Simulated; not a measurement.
# Cd2In4S8, PBEsol: a self-consistent calculation at fixed positions

Program: an electronic-structure code (development build), plane waves with its own PAW datasets. The cell is a slab in vacuum. It was generated, and needn't be a real material.

## Input

Lengths are in Å, energies in eV and positions fractional. Keys for the starting density, mixing and convergence are left out.

```yaml
crystal:
  lattice:
    - [10.569106, 0.0, 0.0]
    - [-0.038946, 7.458263, 0.0]
    - [0.0, 0.0, 15.168744]
  atoms:
    - { symbol: Cd, position: [0.395385, 0.421954, 0.198451] }
    - { symbol: Cd, position: [0.641432, 0.905759, 0.185219] }
    - { symbol: In, position: [0.995468, 0.618477, 0.200185] }
    - { symbol: In, position: [0.772446, 0.395737, 0.077742] }
    - { symbol: In, position: [0.994289, 0.163759, 0.197499] }
    - { symbol: In, position: [0.25984, 0.895875, 0.075125] }
    - { symbol: S, position: [0.777276, 0.192382, 0.192959] }
    - { symbol: S, position: [0.035482, 0.86627, 0.065757] }
    - { symbol: S, position: [0.763711, 0.628413, 0.195856] }
    - { symbol: S, position: [0.521825, 0.386162, 0.060448] }
    - { symbol: S, position: [0.503992, 0.912616, 0.052809] }
    - { symbol: S, position: [0.251337, 0.14301, 0.194226] }
    - { symbol: S, position: [0.98849, 0.419665, 0.071144] }
    - { symbol: S, position: [0.239648, 0.659592, 0.195204] }
kpoints:
  mp_grid: { grid: [2, 3, 1], shift: [0.5, 0.5, 0.0] }
magnetization:
  spin_polarized: false
scf:
  occupations: { method: fermi_dirac, width: 0.0192 }
  lower_state_search: "off"
hamiltonian:
  pseudopotentials: { kind: paw }
  xc: pbesol
basis:
  ecutwfc: 420
```

## Result

- Free energy: -45548.3768 eV per cell, -3253.4555 eV per atom (its zero depends on the PAW datasets)
- Energy extrapolated to zero smearing: -45548.3767 eV per cell
- Valence electrons: 140
- k-points at the start of the run: 3
- Spin: not polarised

Electrons near each atom are the smooth valence density's integral over a sphere (radii in Å: Cd 1.40, In 1.40, S 1.32). The spheres may overlap, only waves up to 11 Å⁻¹ are summed, and the values aren't ionic charges.

| Atom | Electrons |
|---|---|
| Cd 1 | 18.72 |
| Cd 2 | 18.71 |
| In 3 | 11.46 |
| In 4 | 11.68 |
| In 5 | 11.41 |
| In 6 | 11.46 |
| S 7 | 5.46 |
| S 8 | 5.20 |
| S 9 | 5.34 |
| S 10 | 5.06 |
| S 11 | 5.09 |
| S 12 | 5.17 |
| S 13 | 5.38 |
| S 14 | 5.28 |

Long-wave Fourier components of the smooth valence density, as its integral over the cell times exp(-iG·r), in electrons:

| h k l | d, Å | Re | Im |
|---|---|---|---|
| 0 0 1 | 15.169 | 74.0 | -103 |
| 1 0 0 | 10.569 | -0.32 | 3.71 |
| 1 0 1 | 8.672 | 2.19 | 1.95 |
| 1 0 -1 | 8.672 | -4.12 | 2.55 |
| 0 0 2 | 7.584 | -34.0 | -86.5 |
| 0 1 0 | 7.458 | -5.43 | -0.55 |
| 0 1 1 | 6.693 | -1.86 | 6.59 |
| 0 1 -1 | 6.693 | 0.89 | -4.82 |
| 1 0 2 | 6.162 | 3.50 | -0.77 |
| 1 0 -2 | 6.162 | -4.56 | -2.20 |
| 1 -1 0 | 6.109 | -6.05 | 1.31 |
| 1 1 0 | 6.079 | 0.38 | -1.13 |
| 1 -1 1 | 5.667 | -1.83 | -11.9 |
| 1 -1 -1 | 5.667 | -21.9 | -5.49 |

This state isn't known to be the ground state.
